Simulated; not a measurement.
# TmGe6Cr6, r2SCAN: a self-consistent calculation at fixed positions

Program: an electronic-structure code (development build), plane waves with its own PAW datasets. The cell is a known structure type with other elements put in, at an estimated volume. It was generated, and needn't be a real material.

## Input

Lengths are in Å, energies in eV and positions fractional. Keys for the starting density, mixing and convergence are left out.

```yaml
crystal:
  lattice:
    - [2.537763, 4.395529, 0.0]
    - [-2.537763, 4.395529, 0.0]
    - [0.0, 0.0, 8.144103]
  atoms:
    - { symbol: Tm, position: [0.0, 0.0, 0.0] }
    - { symbol: Ge, position: [0.3333, 0.3334, 0.5] }
    - { symbol: Ge, position: [0.6666, 0.6667, 0.5] }
    - { symbol: Ge, position: [0.3333, 0.3334, 0.0] }
    - { symbol: Ge, position: [0.6666, 0.6667, 0.0] }
    - { symbol: Ge, position: [0.0, 0.0, 0.346] }
    - { symbol: Ge, position: [0.0, 0.0, 0.654] }
    - { symbol: Cr, position: [0.5, 0.5, 0.259] }
    - { symbol: Cr, position: [0.5, 0.0, 0.259] }
    - { symbol: Cr, position: [0.0, 0.5, 0.259] }
    - { symbol: Cr, position: [0.0, 0.5, 0.741] }
    - { symbol: Cr, position: [0.5, 0.0, 0.741] }
    - { symbol: Cr, position: [0.5, 0.5, 0.741] }
kpoints:
  mp_grid: { grid: [4, 4, 3], shift: [0.0, 0.0, 0.0] }
magnetization:
  spin_polarized: false
scf:
  occupations: { method: fermi_dirac }
hamiltonian:
  pseudopotentials: { kind: paw }
  xc: r2scan
basis:
  ecutwfc: 500
```

## Result

- Free energy: -59036.2067 eV per cell, -4541.2467 eV per atom (its zero depends on the PAW datasets)
- Energy extrapolated to zero smearing: -59035.9356 eV per cell
- Valence electrons: 191
- k-points at the start of the run: 26 (the crystal's symmetry wasn't imposed)
- Spin: not polarised

Electrons near each atom are the smooth valence density's integral over a sphere (radii in Å: Tm 1.40, Ge 1.40, Cr 1.40). The spheres may overlap, only waves up to 11 Å⁻¹ are summed, and the values aren't ionic charges.

| Atom | Electrons |
|---|---|
| Tm 1 | 21.02 |
| Ge 2 | 13.51 |
| Ge 3 | 13.51 |
| Ge 4 | 13.32 |
| Ge 5 | 13.32 |
| Ge 6 | 13.25 |
| Ge 7 | 13.25 |
| Cr 8 | 13.88 |
| Cr 9 | 13.88 |
| Cr 10 | 13.88 |
| Cr 11 | 13.88 |
| Cr 12 | 13.88 |
| Cr 13 | 13.88 |

Long-wave Fourier components of the smooth valence density, as its integral over the cell times exp(-iG·r), in electrons:

| h k l | d, Å | Re | Im |
|---|---|---|---|
| 0 0 1 | 8.144 | 2.18 | 0.00 |
| 0 1 0 | 4.396 | -4.01 | 0.01 |
| 1 0 0 | 4.396 | -4.01 | -0.01 |
| 1 1 0 | 4.396 | -4.00 | 0.00 |
| 0 0 2 | 4.072 | -11.2 | 0.00 |
| 0 1 1 | 3.868 | 6.66 | 0.00 |
| 0 1 -1 | 3.868 | 6.67 | 0.00 |
| 1 0 1 | 3.868 | 6.66 | 0.00 |
| 1 0 -1 | 3.868 | 6.67 | 0.00 |
| 1 1 1 | 3.868 | 6.66 | 0.00 |
| 1 1 -1 | 3.868 | 6.67 | 0.00 |
| 0 1 2 | 2.987 | 8.18 | 0.01 |
| 0 1 -2 | 2.987 | 8.18 | 0.01 |
| 1 0 2 | 2.987 | 8.18 | -0.01 |

This state isn't known to be the ground state.
